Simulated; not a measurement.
# SmGd, a composed functional: a self-consistent calculation at fixed positions

Program: an electronic-structure code (development build), plane waves with its own PAW datasets. The cell is a known structure type with other elements put in, at an estimated volume. It was generated, and needn't be a real material.

## Input

Lengths are in Å, energies in eV and positions fractional. Keys for the starting density, mixing and convergence are left out.

```yaml
crystal:
  lattice:
    - [0.0, 2.966501, 2.966501]
    - [2.966501, 0.0, 2.966501]
    - [2.966501, 2.966501, 0.0]
  atoms:
    - { symbol: Sm, position: [0.0, 0.0, 0.0] }
    - { symbol: Gd, position: [0.5, 0.5, 0.5] }
kpoints:
  mp_grid: { grid: [5, 5, 5], shift: [0.0, 0.0, 0.0] }
magnetization:
  spin_polarized: false
scf:
  occupations: { method: fermi_dirac }
  lower_state_search: standard
hamiltonian:
  pseudopotentials: { kind: paw }
  xc: { exchange: r2scan, correlation: pbesol }
basis:
  ecutwfc: 500
```

## Result

- Free energy: -17612.6463 eV per cell, -8806.3231 eV per atom (its zero depends on the PAW datasets)
- Energy extrapolated to zero smearing: -17612.5882 eV per cell
- Valence electrons: 34
- k-points at the start of the run: 63 (the crystal's symmetry wasn't imposed)
- Spin: not polarised

Electrons near each atom are the smooth valence density's integral over a sphere (radii in Å: Sm 1.40, Gd 1.40). The spheres may overlap, only waves up to 11 Å⁻¹ are summed, and the values aren't ionic charges.

| Atom | Electrons |
|---|---|
| Sm 1 | 14.01 |
| Gd 2 | 16.15 |

Long-wave Fourier components of the smooth valence density, as its integral over the cell times exp(-iG·r), in electrons:

| h k l | d, Å | Re | Im |
|---|---|---|---|
| 0 1 0 | 3.425 | -1.94 | 0.00 |
| 1 0 0 | 3.425 | -1.91 | 0.00 |
| 0 0 1 | 3.425 | -1.91 | 0.00 |
| 1 1 1 | 3.425 | -1.91 | 0.00 |
| 0 1 1 | 2.966 | 18.8 | 0.00 |
| 1 0 1 | 2.966 | 18.8 | 0.00 |
| 1 1 0 | 2.966 | 18.8 | 0.00 |
| 1 -1 0 | 2.098 | 12.8 | 0.00 |
| 0 1 -1 | 2.098 | 12.8 | 0.00 |
| 1 0 -1 | 2.098 | 12.8 | 0.00 |
| 1 2 1 | 2.098 | 12.8 | 0.00 |
| 2 1 1 | 2.098 | 12.8 | 0.00 |
| 1 1 2 | 2.098 | 12.8 | 0.00 |
| 1 -1 1 | 1.789 | -1.37 | 0.00 |

This state isn't known to be the ground state.
